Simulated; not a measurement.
# Au6Ge2Sr2, a composed functional: a self-consistent calculation at fixed positions

Program: an electronic-structure code (development build), plane waves with its own PAW datasets. The cell matches entry 4117646 of the Crystallography Open Database, at 0.996 times its volume per atom.

## Input

Lengths are in Å, energies in eV and positions fractional. Keys for the starting density, mixing and convergence are left out.

```yaml
crystal:
  lattice:
    - [6.255195, 0.0, 0.0]
    - [0.0, 6.255195, 0.0]
    - [0.0, 0.0, 5.500633]
  atoms:
    - { symbol: Au, position: [0.0, 0.5, 0.5] }
    - { symbol: Au, position: [0.0, 0.0, 0.5] }
    - { symbol: Au, position: [0.5, 0.0, 0.5] }
    - { symbol: Au, position: [0.5, 0.5, 0.5] }
    - { symbol: Au, position: [0.25, 0.25, 0.82043] }
    - { symbol: Au, position: [0.75, 0.75, 0.17957] }
    - { symbol: Ge, position: [0.25, 0.25, 0.2665] }
    - { symbol: Ge, position: [0.75, 0.75, 0.7335] }
    - { symbol: Sr, position: [0.25, 0.75, 0.0] }
    - { symbol: Sr, position: [0.75, 0.25, 0.0] }
kpoints:
  mp_grid: { grid: [2, 2, 2], shift: [0, 0, 0] }
magnetization:
  spin_polarized: false
scf:
  occupations: { method: fermi_dirac, width: 0.023 }
hamiltonian:
  pseudopotentials: { kind: paw }
  xc:
    exchange: pbe
    correlation: pbe
    exx: { coeff: 0.286, omega: 0.101 }
basis:
  ecutwfc: 420
```

## Result

The hybrid ran on the mesh above. Its free energy and density were then corrected to a 3×3×3 mesh, by adding the change that a PBE run showed between the two meshes.

- Free energy: -94607.5581 eV per cell, -9460.7558 eV per atom (its zero depends on the PAW datasets)
- Valence electrons: 162
- k-points at the start of the run: 6
- Spin: not polarised

Electrons near each atom are the smooth valence density's integral over a sphere (radii in Å: Au 1.40, Ge 1.40, Sr 1.40). The spheres may overlap, only waves up to 11 Å⁻¹ are summed, and the values aren't ionic charges.

| Atom | Electrons |
|---|---|
| Au 1 | 17.94 |
| Au 2 | 17.94 |
| Au 3 | 17.94 |
| Au 4 | 17.94 |
| Au 5 | 17.99 |
| Au 6 | 17.99 |
| Ge 7 | 13.20 |
| Ge 8 | 13.20 |
| Sr 9 | 7.97 |
| Sr 10 | 7.97 |

Long-wave Fourier components of the smooth valence density, as its integral over the cell times exp(-iG·r), in electrons:

| h k l | d, Å | Re | Im |
|---|---|---|---|
| 0 0 1 | 5.501 | -38.7 | 0.00 |
| 1 1 0 | 4.423 | -40.0 | 0.00 |
| 1 -1 0 | 4.423 | 40.0 | 0.00 |
| 0 1 1 | 4.131 | 3.96 | 0.00 |
| 0 1 -1 | 4.131 | -3.96 | 0.00 |
| 1 0 1 | 4.131 | 3.96 | 0.00 |
| 1 0 -1 | 4.131 | -3.96 | 0.00 |
| 1 1 1 | 3.447 | 1.44 | 0.00 |
| 1 1 -1 | 3.447 | 1.44 | 0.00 |
| 1 -1 1 | 3.447 | -1.44 | 0.00 |
| 1 -1 -1 | 3.447 | -1.44 | 0.00 |
| 0 2 0 | 3.128 | -4.94 | 0.00 |
| 2 0 0 | 3.128 | -4.94 | 0.00 |
| 0 0 2 | 2.750 | 19.9 | 0.00 |

This state isn't known to be the ground state.
